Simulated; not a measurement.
# Ti2Se2, r2SCAN +U: a self-consistent calculation at fixed positions

Program: an electronic-structure code (development build), plane waves with its own PAW datasets. The cell is a known structure type with other elements put in, at an estimated volume. It was generated, and needn't be a real material.

## Input

Lengths are in Å, energies in eV and positions fractional. Keys for the starting density, mixing and convergence are left out.

```yaml
crystal:
  lattice:
    - [5.56473959, 2.7823698, 2.7823698]
    - [2.7823698, 5.56473959, 2.7823698]
    - [2.7823698, 2.7823698, 5.56473959]
  atoms:
    - { symbol: Ti, position: [0.0, 0.0, 0.0], spin: 2.0 }
    - { symbol: Ti, position: [0.5, 0.5, 0.5], spin: -2.0 }
    - { symbol: Se, position: [0.25, 0.25, 0.25] }
    - { symbol: Se, position: [0.75, 0.75, 0.75] }
kpoints:
  mp_grid: { grid: [5, 5, 5], shift: [0.5, 0.5, 0.5] }
magnetization:
  spin_polarized: true
scf:
  occupations: { method: fermi_dirac, width: 0.0248 }
hamiltonian:
  pseudopotentials: { kind: paw }
  xc: r2scan
  hubbard:
    projectors: all-electron-ortho-atomic
    sites: [{ species: Ti, l: d, u_eff: 6.91 }]
basis:
  ecutwfc: 500
```

## Result

- Free energy: -15964.8828 eV per cell, -3991.2207 eV per atom (its zero depends on the PAW datasets)
- Energy extrapolated to zero smearing: -15964.8828 eV per cell
- Valence electrons: 56
- k-points at the start of the run: 63 (the crystal's symmetry wasn't imposed)
- Spin: collinear
- Total spin moment of the cell: about 0.0 μB

Electrons near each atom are the smooth valence density's integral over a sphere (radii in Å: Ti 1.40, Se 1.40). The spheres may overlap, only waves up to 11 Å⁻¹ are summed, and the values aren't ionic charges. The spin moments are the program's own, from other spheres that don't overlap.

| Atom | Electrons | Spin moment, μB |
|---|---|---|
| Ti 1 | 10.51 | 1.71 |
| Ti 2 | 10.51 | -1.71 |
| Se 3 | 15.30 | 0.00 |
| Se 4 | 15.30 | 0.00 |

Long-wave Fourier components of the smooth valence density, as the integral over the cell of the density times exp(-iG·r), in electrons:

| h k l | d, Å | Re | Im |
|---|---|---|---|
| 2 2 2 | 3.213 | -7.69 | 0.00 |
| 0 1 1 | 3.213 | -7.70 | 0.00 |
| 1 1 0 | 3.213 | -7.61 | 0.00 |
| 1 0 1 | 3.213 | -7.70 | 0.00 |
| 1 1 2 | 2.782 | 34.5 | 0.00 |
| 1 2 1 | 2.782 | 34.5 | 0.00 |
| 2 1 1 | 2.782 | 34.5 | 0.00 |
| 2 3 3 | 1.967 | 24.7 | 0.00 |
| 3 2 3 | 1.967 | 24.7 | 0.00 |
| 3 3 2 | 1.967 | 25.1 | 0.00 |
| 0 1 -1 | 1.967 | 25.1 | 0.00 |
| 1 0 -1 | 1.967 | 25.1 | 0.00 |
| 1 -1 0 | 1.967 | 24.7 | 0.00 |
| 3 4 3 | 1.678 | -5.03 | 0.00 |

This state isn't known to be the ground state.
